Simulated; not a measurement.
# Mn2Cs2C6N6, r2SCAN: a self-consistent calculation at fixed positions

Program: an electronic-structure code (development build), plane waves with its own PAW datasets. The cell is a slab in vacuum. It was generated, and needn't be a real material.

## Input

Lengths are in Å, energies in eV and positions fractional. Keys for the starting density, mixing and convergence are left out.

```yaml
crystal:
  lattice:
    - [7.509823, 0.0, 0.0]
    - [0.034116, 7.485862, 0.0]
    - [0.0, 0.0, 20.42191445]
  atoms:
    - { symbol: Mn, position: [0.912702, 0.095925, 0.42281054] }
    - { symbol: Mn, position: [0.409634, 0.585669, 0.42291625] }
    - { symbol: Cs, position: [0.917022, 0.587627, 0.5513134] }
    - { symbol: Cs, position: [0.418215, 0.097334, 0.55555363] }
    - { symbol: C, position: [0.226684, 0.418592, 0.4218244] }
    - { symbol: C, position: [0.586317, 0.407478, 0.42604468] }
    - { symbol: C, position: [0.59194, 0.765825, 0.41621955] }
    - { symbol: C, position: [0.230354, 0.765305, 0.41878912] }
    - { symbol: C, position: [0.906506, 0.100205, 0.58378045] }
    - { symbol: C, position: [0.414021, 0.587461, 0.51364511] }
    - { symbol: "N", position: [0.122538, 0.282738, 0.42229825] }
    - { symbol: "N", position: [0.698526, 0.302882, 0.4241589] }
    - { symbol: "N", position: [0.718781, 0.887847, 0.41997706] }
    - { symbol: "N", position: [0.116715, 0.89052, 0.42496983] }
    - { symbol: "N", position: [0.906763, 0.095742, 0.52763359] }
    - { symbol: "N", position: [0.41305, 0.595099, 0.57602961] }
kpoints:
  mp_grid: { grid: [3, 3, 1], shift: [0.0, 0.0, 0.0] }
magnetization:
  spin_polarized: false
scf:
  occupations: { method: fermi_dirac }
  lower_state_search: "off"
hamiltonian:
  pseudopotentials: { kind: paw }
  xc: r2scan
efield:
  axis: 3
  dipole_correction: true
basis:
  ecutwfc: 500
```

## Result

- Free energy: -22993.9720 eV per cell, -1437.1232 eV per atom (its zero depends on the PAW datasets)
- Energy extrapolated to zero smearing: -22993.8140 eV per cell
- Valence electrons: 102
- k-points at the start of the run: 5
- Spin: not polarised

Electrons near each atom are the smooth valence density's integral over a sphere (radii in Å: Mn 1.40, Cs 1.40, C 1.06, N 1.02). The spheres may overlap, only waves up to 11 Å⁻¹ are summed, and the values aren't ionic charges.

| Atom | Electrons |
|---|---|
| Mn 1 | 14.16 |
| Mn 2 | 16.01 |
| Cs 3 | 6.66 |
| Cs 4 | 6.66 |
| C 5 | 4.24 |
| C 6 | 4.75 |
| C 7 | 4.06 |
| C 8 | 4.26 |
| C 9 | 4.57 |
| C 10 | 4.29 |
| N 11 | 5.06 |
| N 12 | 5.36 |
| N 13 | 4.97 |
| N 14 | 5.08 |
| N 15 | 5.37 |
| N 16 | 5.04 |

Long-wave Fourier components of the smooth valence density, as its integral over the cell times exp(-iG·r), in electrons:

| h k l | d, Å | Re | Im |
|---|---|---|---|
| 0 0 1 | 20.422 | -90.9 | -19.5 |
| 0 0 2 | 10.211 | 61.1 | 33.0 |
| 1 0 0 | 7.510 | -0.87 | -0.60 |
| 0 1 0 | 7.486 | -1.72 | -0.89 |
| 1 0 1 | 7.048 | 0.14 | 0.80 |
| 1 0 -1 | 7.048 | 1.25 | 0.20 |
| 0 1 1 | 7.029 | 2.16 | 1.59 |
| 0 1 -1 | 7.029 | 1.11 | 0.24 |
| 0 0 3 | 6.807 | -22.0 | -36.8 |
| 1 0 2 | 6.050 | 0.70 | -0.64 |
| 1 0 -2 | 6.050 | -1.14 | 0.21 |
| 0 1 2 | 6.037 | -2.06 | -2.08 |
| 0 1 -2 | 6.037 | -0.70 | 0.15 |
| 1 1 0 | 5.314 | 34.1 | 0.24 |

This state isn't known to be the ground state.
